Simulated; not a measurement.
# Ru2O6K2, r2SCAN +U: a self-consistent calculation at fixed positions

Program: an electronic-structure code (development build), plane waves with its own PAW datasets. The cell is a known structure type with other elements put in, at an estimated volume. It was generated, and needn't be a real material.

## Input

Lengths are in Å, energies in eV and positions fractional. Keys for the starting density, mixing and convergence are left out.

```yaml
crystal:
  lattice:
    - [3.83314742, 0.0, 0.0]
    - [0.0, 3.83314742, 0.0]
    - [0.0, 0.0, 7.66629485]
  atoms:
    - { symbol: Ru, position: [0.0, 0.0, 0.0], spin: 3.0 }
    - { symbol: Ru, position: [0.0, 0.0, 0.5], spin: 3.0 }
    - { symbol: O, position: [0.5, 0.0, 0.0] }
    - { symbol: O, position: [0.5, 0.0, 0.5] }
    - { symbol: O, position: [0.0, 0.5, 0.0] }
    - { symbol: O, position: [0.0, 0.5, 0.5] }
    - { symbol: O, position: [0.0, 0.0, 0.25] }
    - { symbol: O, position: [0.0, 0.0, 0.75] }
    - { symbol: K, position: [0.5, 0.5, 0.25] }
    - { symbol: K, position: [0.5, 0.5, 0.75] }
kpoints:
  mp_grid: { grid: [5, 5, 3], shift: [0.5, 0.5, 0.5] }
magnetization:
  spin_polarized: true
scf:
  occupations: { method: fermi_dirac }
hamiltonian:
  pseudopotentials: { kind: paw }
  xc: r2scan
  hubbard:
    projectors: all-electron-ortho-atomic
    sites: [{ species: Ru, l: d, u_eff: 3.26 }]
basis:
  ecutwfc: 500
```

## Result

- Free energy: -18269.4873 eV per cell, -1826.9487 eV per atom (its zero depends on the PAW datasets)
- Energy extrapolated to zero smearing: -18269.4489 eV per cell
- Valence electrons: 86
- k-points at the start of the run: 38 (the crystal's symmetry wasn't imposed)
- Spin: collinear
- Total spin moment of the cell: about 0.0 μB

Electrons near each atom are the smooth valence density's integral over a sphere (radii in Å: Ru 1.40, O 0.95, K 1.40). The spheres may overlap, only waves up to 11 Å⁻¹ are summed, and the values aren't ionic charges. The spin moments are the program's own, from other spheres that don't overlap.

| Atom | Electrons | Spin moment, μB |
|---|---|---|
| Ru 1 | 16.06 | 1.28 |
| Ru 2 | 16.06 | -1.28 |
| O 3 | 5.78 | 0.24 |
| O 4 | 5.78 | -0.24 |
| O 5 | 5.78 | 0.24 |
| O 6 | 5.78 | -0.24 |
| O 7 | 5.77 | 0.00 |
| O 8 | 5.77 | 0.00 |
| K 9 | 7.98 | 0.00 |
| K 10 | 7.98 | 0.00 |

Long-wave Fourier components of the smooth valence density, as its integral over the cell times exp(-iG·r), in electrons:

| h k l | d, Å | Re | Im |
|---|---|---|---|
| 0 0 2 | 3.833 | 20.2 | 0.00 |
| 0 1 0 | 3.833 | 20.2 | 0.00 |
| 1 0 0 | 3.833 | 20.2 | 0.00 |
| 0 1 2 | 2.710 | 17.7 | 0.00 |
| 0 1 -2 | 2.710 | 17.7 | 0.00 |
| 1 0 2 | 2.710 | 17.7 | 0.00 |
| 1 0 -2 | 2.710 | 17.7 | 0.00 |
| 1 1 0 | 2.710 | 17.7 | 0.00 |
| 1 -1 0 | 2.710 | 17.7 | 0.00 |
| 1 1 2 | 2.213 | -14.3 | 0.00 |
| 1 1 -2 | 2.213 | -14.3 | 0.00 |
| 1 -1 2 | 2.213 | -14.3 | 0.00 |
| 1 -1 -2 | 2.213 | -14.3 | 0.00 |
| 0 0 4 | 1.917 | 33.1 | 0.00 |

This state isn't known to be the ground state.
